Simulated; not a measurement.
# N2CeSr, PBE: a self-consistent calculation at fixed positions

Program: an electronic-structure code (development build), plane waves with its own PAW datasets. The cell is strained, with displaced atoms. It was generated, and needn't be a real material.

## Input

Lengths are in Å, energies in eV and positions fractional. Keys for the starting density, mixing and convergence are left out.

```yaml
crystal:
  lattice:
    - [1.822539, 3.173521, -0.003856]
    - [-1.853513, 3.191403, 0.041233]
    - [-1.91771, 1.105424, 5.939654]
  atoms:
    - { symbol: "N", position: [0.288171, 0.524637, 0.723288] }
    - { symbol: "N", position: [0.781347, 0.424012, 0.314718] }
    - { symbol: Ce, position: [0.576649, 0.934773, 0.515958] }
    - { symbol: Sr, position: [0.999916, 0.009634, 0.992853] }
kpoints:
  mp_grid: { grid: [6, 6, 3], shift: [0.5, 0.5, 0.0] }
magnetization:
  spin_polarized: false
scf:
  occupations: { method: fermi_dirac }
  lower_state_search: "off"
hamiltonian:
  pseudopotentials: { kind: paw }
  xc: pbe
basis:
  ecutwfc: 420
```

## Result

- Free energy: -10892.2949 eV per cell, -2723.0737 eV per atom (its zero depends on the PAW datasets)
- Energy extrapolated to zero smearing: -10892.2940 eV per cell
- Valence electrons: 32
- k-points at the start of the run: 54
- Spin: not polarised

Electrons near each atom are the smooth valence density's integral over a sphere (radii in Å: N 1.02, Ce 1.40, Sr 1.40). The spheres may overlap, only waves up to 11 Å⁻¹ are summed, and the values aren't ionic charges.

| Atom | Electrons |
|---|---|
| N 1 | 4.80 |
| N 2 | 4.74 |
| Ce 3 | 9.51 |
| Sr 4 | 8.15 |

Long-wave Fourier components of the smooth valence density, as its integral over the cell times exp(-iG·r), in electrons:

| h k l | d, Å | Re | Im |
|---|---|---|---|
| 0 0 1 | 5.909 | -3.90 | 1.57 |
| 0 1 1 | 3.160 | 0.02 | -1.64 |
| 1 1 0 | 3.126 | 2.50 | -0.06 |
| 1 0 0 | 3.112 | 0.43 | 2.27 |
| 1 1 1 | 3.006 | 2.27 | 0.38 |
| 1 0 -1 | 2.999 | 2.22 | -1.26 |
| 0 1 0 | 2.980 | 2.20 | 0.47 |
| 0 0 2 | 2.955 | 3.22 | 0.90 |
| 0 1 2 | 2.627 | 13.4 | 0.36 |
| 1 1 -1 | 2.571 | 12.0 | 0.00 |
| 1 0 1 | 2.559 | 12.1 | -3.61 |
| 1 1 2 | 2.382 | 1.87 | 0.46 |
| 1 0 -2 | 2.381 | 3.70 | 0.57 |
| 0 1 -1 | 2.342 | 3.79 | -0.79 |

This state isn't known to be the ground state.
